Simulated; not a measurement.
# Ni2F4, PBE +U: a self-consistent calculation at fixed positions

Program: an electronic-structure code (development build), plane waves with its own PAW datasets. The cell matches entry 9009077 of the Crystallography Open Database, at 0.990 times its volume per atom.

## Input

Lengths are in Å, energies in eV and positions fractional. Keys for the starting density, mixing and convergence are left out.

```yaml
crystal:
  lattice:
    - [4.63567958, 0.0, 0.0]
    - [0.0, 4.63567958, 0.0]
    - [0.0, 0.0, 3.07370696]
  atoms:
    - { symbol: Ni, position: [0.0, 0.0, 0.0], spin: 2.0 }
    - { symbol: Ni, position: [0.5, 0.5, 0.5], spin: -2.0 }
    - { symbol: F, position: [0.302, 0.302, 0.0] }
    - { symbol: F, position: [0.198, 0.802, 0.5] }
    - { symbol: F, position: [0.698, 0.698, 0.0] }
    - { symbol: F, position: [0.802, 0.198, 0.5] }
kpoints:
  mp_grid: { grid: [4, 4, 6], shift: [0.0, 0.0, 0.0] }
magnetization:
  spin_polarized: true
scf:
  occupations: { method: fermi_dirac }
hamiltonian:
  pseudopotentials: { kind: paw }
  xc: pbe
  hubbard:
    projectors: all-electron-ortho-atomic
    sites: [{ species: Ni, l: d, u_eff: 3.5 }]
basis:
  ecutwfc: 420
```

## Result

- Free energy: -14911.0562 eV per cell, -2485.1760 eV per atom (its zero depends on the PAW datasets)
- Energy extrapolated to zero smearing: -14911.0562 eV per cell
- Valence electrons: 64
- k-points at the start of the run: 28
- Spin: collinear
- Total spin moment of the cell: about 0.0 μB

Electrons near each atom are the smooth valence density's integral over a sphere (radii in Å: Ni 1.38, F 0.96). The spheres may overlap, only waves up to 11 Å⁻¹ are summed, and the values aren't ionic charges. The spin moments are the program's own, from other spheres that don't overlap.

| Atom | Electrons | Spin moment, μB |
|---|---|---|
| Ni 1 | 17.63 | 1.70 |
| Ni 2 | 17.63 | -1.70 |
| F 3 | 6.74 | -0.03 |
| F 4 | 6.74 | 0.03 |
| F 5 | 6.74 | -0.03 |
| F 6 | 6.74 | 0.03 |

Long-wave Fourier components of the smooth valence density, as its integral over the cell times exp(-iG·r), in electrons:

| h k l | d, Å | Re | Im |
|---|---|---|---|
| 1 1 0 | 3.278 | 30.1 | 0.00 |
| 1 -1 0 | 3.278 | 30.1 | 0.00 |
| 0 1 1 | 2.562 | 18.4 | 0.00 |
| 0 1 -1 | 2.562 | 18.4 | 0.00 |
| 1 0 1 | 2.562 | 18.4 | 0.00 |
| 1 0 -1 | 2.562 | 18.4 | 0.00 |
| 0 2 0 | 2.318 | 8.80 | 0.00 |
| 2 0 0 | 2.318 | 8.80 | 0.00 |
| 1 1 1 | 2.242 | -16.0 | 0.00 |
| 1 1 -1 | 2.242 | -16.0 | 0.00 |
| 1 -1 1 | 2.242 | 16.0 | 0.00 |
| 1 -1 -1 | 2.242 | 16.0 | 0.00 |
| 1 2 0 | 2.073 | 9.54 | 0.00 |
| 1 -2 0 | 2.073 | -9.54 | 0.00 |

This state isn't known to be the ground state.
